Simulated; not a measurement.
# Bi2SbIAs4, PBE with spin-orbit coupling: a self-consistent calculation at fixed positions

Program: an electronic-structure code (development build), plane waves with its own PAW datasets. The cell is a known structure type with other elements put in, then strained and with its atoms displaced. It was generated, and needn't be a real material.

## Input

Lengths are in Å, energies in eV and positions fractional. Keys for the starting density, mixing and convergence are left out.

```yaml
crystal:
  lattice:
    - [4.227124, 0.012137, 0.031454]
    - [0.012137, 4.210399, -0.025315]
    - [0.077085, -0.062039, 10.494427]
  atoms:
    - { symbol: Bi, position: [0.486038, 0.554847, 0.726262] }
    - { symbol: Bi, position: [0.458317, 0.443705, 0.237517] }
    - { symbol: Sb, position: [0.97787, 0.0133, 0.01045] }
    - { symbol: I, position: [0.960581, 0.050458, 0.501043] }
    - { symbol: As, position: [0.511636, 0.021616, 0.871366] }
    - { symbol: As, position: [0.029842, 0.528049, 0.856263] }
    - { symbol: As, position: [0.515075, 0.946876, 0.154646] }
    - { symbol: As, position: [0.921565, 0.503229, 0.145138] }
kpoints:
  mp_grid: { grid: [4, 4, 2], shift: [0.0, 0.5, 0.5] }
magnetization:
  noncollinear: true
  spin_orbit: true
scf:
  occupations: { method: fermi_dirac, width: 0.0253 }
hamiltonian:
  pseudopotentials: { kind: paw_fr }
  xc: pbe
basis:
  ecutwfc: 420
```

## Result

- Free energy: -58290.5609 eV per cell, -7286.3201 eV per atom (its zero depends on the PAW datasets)
- Energy extrapolated to zero smearing: -58290.5568 eV per cell
- Valence electrons: 122
- k-points at the start of the run: 16
- Spin: spinor wavefunctions, with every site's spin moment under 0.01 μB

Electrons near each atom are the smooth valence density's integral over a sphere (radii in Å: Bi 1.40, Sb 1.40, I 1.40, As 1.40). The spheres may overlap, only waves up to 11 Å⁻¹ are summed, and the values aren't ionic charges.

| Atom | Electrons |
|---|---|
| Bi 1 | 13.15 |
| Bi 2 | 13.69 |
| Sb 3 | 13.64 |
| I 4 | 15.06 |
| As 5 | 14.43 |
| As 6 | 14.48 |
| As 7 | 14.97 |
| As 8 | 14.96 |

Long-wave Fourier components of the smooth valence density, as its integral over the cell times exp(-iG·r), in electrons:

| h k l | d, Å | Re | Im |
|---|---|---|---|
| 0 0 1 | 10.493 | 32.7 | -2.50 |
| 0 0 2 | 5.247 | -8.06 | -6.14 |
| 1 0 0 | 4.227 | 1.36 | 6.51 |
| 0 1 0 | 4.210 | 2.97 | -0.35 |
| 1 0 1 | 3.941 | 2.84 | 2.84 |
| 0 1 -1 | 3.924 | 3.43 | 5.79 |
| 1 0 -1 | 3.901 | -6.55 | 0.35 |
| 0 1 1 | 3.891 | -4.38 | 3.54 |
| 0 0 3 | 3.498 | -39.2 | 3.93 |
| 1 0 2 | 3.316 | 42.9 | 8.57 |
| 0 1 -2 | 3.303 | 33.4 | -9.27 |
| 1 0 -2 | 3.268 | 29.2 | 2.85 |
| 0 1 2 | 3.265 | 39.7 | -2.18 |
| 1 1 0 | 2.992 | -5.04 | 1.03 |

This state isn't known to be the ground state.
